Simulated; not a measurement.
# S2Pr2F2, a composed functional: a self-consistent calculation at fixed positions

Program: an electronic-structure code (development build), plane waves with its own PAW datasets. The cell matches entry 1525876 of the Crystallography Open Database, at 1.013 times its volume per atom.

## Input

Lengths are in Å, energies in eV and positions fractional. Keys for the starting density, mixing and convergence are left out.

```yaml
crystal:
  lattice:
    - [3.974492, 0.0, 0.0]
    - [0.0, 3.974492, 0.0]
    - [0.0, 0.0, 6.953376]
  atoms:
    - { symbol: S, position: [0.25, 0.25, 0.6485] }
    - { symbol: S, position: [0.75, 0.75, 0.3515] }
    - { symbol: Pr, position: [0.25, 0.25, 0.231] }
    - { symbol: Pr, position: [0.75, 0.75, 0.769] }
    - { symbol: F, position: [0.75, 0.25, 0.0] }
    - { symbol: F, position: [0.25, 0.75, 0.0] }
kpoints:
  mp_grid: { grid: [5, 5, 3], shift: [0.0, 0.0, 0.0] }
magnetization:
  spin_polarized: false
scf:
  occupations: { method: fermi_dirac, width: 0.0104 }
  lower_state_search: "off"
hamiltonian:
  pseudopotentials: { kind: paw }
  xc:
    exchange: { pbe: { weight: 1.0, kappa: 0.948, mu: 0.1914 } }
    correlation: lda
basis:
  ecutwfc: 420
```

## Result

- Free energy: -17418.5990 eV per cell, -2903.0998 eV per atom (its zero depends on the PAW datasets)
- Energy extrapolated to zero smearing: -17418.5876 eV per cell
- Valence electrons: 52
- k-points at the start of the run: 12
- Spin: not polarised

Electrons near each atom are the smooth valence density's integral over a sphere (radii in Å: S 1.32, Pr 1.40, F 0.96). The spheres may overlap, only waves up to 11 Å⁻¹ are summed, and the values aren't ionic charges.

| Atom | Electrons |
|---|---|
| S 1 | 5.45 |
| S 2 | 5.45 |
| Pr 3 | 10.33 |
| Pr 4 | 10.33 |
| F 5 | 6.74 |
| F 6 | 6.74 |

Long-wave Fourier components of the smooth valence density, as its integral over the cell times exp(-iG·r), in electrons:

| h k l | d, Å | Re | Im |
|---|---|---|---|
| 0 0 1 | 6.953 | 9.68 | 0.00 |
| 0 0 2 | 3.477 | -3.40 | 0.00 |
| 0 1 1 | 3.451 | -7.86 | 0.00 |
| 0 1 -1 | 3.451 | 7.86 | 0.00 |
| 1 0 1 | 3.451 | -7.86 | 0.00 |
| 1 0 -1 | 3.451 | 7.86 | 0.00 |
| 1 1 0 | 2.810 | -4.45 | 0.00 |
| 1 -1 0 | 2.810 | 4.45 | 0.00 |
| 0 1 2 | 2.617 | -6.08 | 0.00 |
| 0 1 -2 | 2.617 | 6.08 | 0.00 |
| 1 0 2 | 2.617 | -6.08 | 0.00 |
| 1 0 -2 | 2.617 | 6.08 | 0.00 |
| 1 1 1 | 2.606 | 11.5 | 0.00 |
| 1 1 -1 | 2.606 | 11.5 | 0.00 |

A later search on this cell and these settings reached a state 1.7 meV per atom lower, so the state above isn't the ground state.
